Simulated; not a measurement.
# Ir3Ce, r2SCAN +U: a self-consistent calculation at fixed positions

Program: an electronic-structure code (development build), plane waves with its own PAW datasets. The cell is a known structure type with other elements put in, at an estimated volume. It was generated, and needn't be a real material.

## Input

Lengths are in Å, energies in eV and positions fractional. Keys for the starting density, mixing and convergence are left out.

```yaml
crystal:
  lattice:
    - [3.8760388, 0.0, 0.0]
    - [0.0, 3.8760388, 0.0]
    - [0.0, 0.0, 3.8760388]
  atoms:
    - { symbol: Ir, position: [0.0, 0.5, 0.5] }
    - { symbol: Ir, position: [0.5, 0.0, 0.5] }
    - { symbol: Ir, position: [0.5, 0.5, 0.0] }
    - { symbol: Ce, position: [0.0, 0.0, 0.0] }
kpoints:
  mp_grid: { grid: [5, 5, 5], shift: [0.0, 0.0, 0.0] }
magnetization:
  spin_polarized: true
scf:
  occupations: { method: gaussian, width: 0.1584 }
hamiltonian:
  pseudopotentials: { kind: paw }
  xc: r2scan
  hubbard:
    projectors: all-electron-ortho-atomic
    sites: [{ species: Ce, l: f, u_eff: 3.02 }]
basis:
  ecutwfc: 500
```

## Result

- Free energy: -42435.6769 eV per cell, -10608.9192 eV per atom (its zero depends on the PAW datasets)
- Energy extrapolated to zero smearing: -42435.6605 eV per cell
- Valence electrons: 63
- k-points at the start of the run: 10
- Spin: collinear, with every site's spin moment under 0.01 μB

Electrons near each atom are the smooth valence density's integral over a sphere (radii in Å: Ir 1.40, Ce 1.40). The spheres may overlap, only waves up to 11 Å⁻¹ are summed, and the values aren't ionic charges.

| Atom | Electrons |
|---|---|
| Ir 1 | 16.45 |
| Ir 2 | 16.45 |
| Ir 3 | 16.45 |
| Ce 4 | 10.09 |

Eigenvalues of the Hubbard occupation matrices (spin up; spin down):

- Ce 4 4f: 0.04 0.04 0.04 0.04 0.10 0.10 0.10; 0.04 0.04 0.04 0.04 0.10 0.10 0.10

Long-wave Fourier components of the smooth valence density, as the integral over the cell of the density times exp(-iG·r), in electrons:

| h k l | d, Å | Re | Im |
|---|---|---|---|
| 0 0 1 | 3.876 | -5.61 | 0.00 |
| 0 1 0 | 3.876 | -5.61 | 0.00 |
| 1 0 0 | 3.876 | -5.61 | 0.00 |
| 0 1 1 | 2.741 | -5.31 | 0.00 |
| 0 1 -1 | 2.741 | -5.31 | 0.00 |
| 1 0 1 | 2.741 | -5.31 | 0.00 |
| 1 0 -1 | 2.741 | -5.31 | 0.00 |
| 1 1 0 | 2.741 | -5.31 | 0.00 |
| 1 -1 0 | 2.741 | -5.31 | 0.00 |
| 1 1 1 | 2.238 | 22.8 | 0.00 |
| 1 1 -1 | 2.238 | 22.8 | 0.00 |
| 1 -1 1 | 2.238 | 22.8 | 0.00 |
| 1 -1 -1 | 2.238 | 22.8 | 0.00 |
| 0 0 2 | 1.938 | 17.2 | 0.00 |

This state isn't known to be the ground state. An open f shell has many self-consistent states, and a run often ends in a higher one.
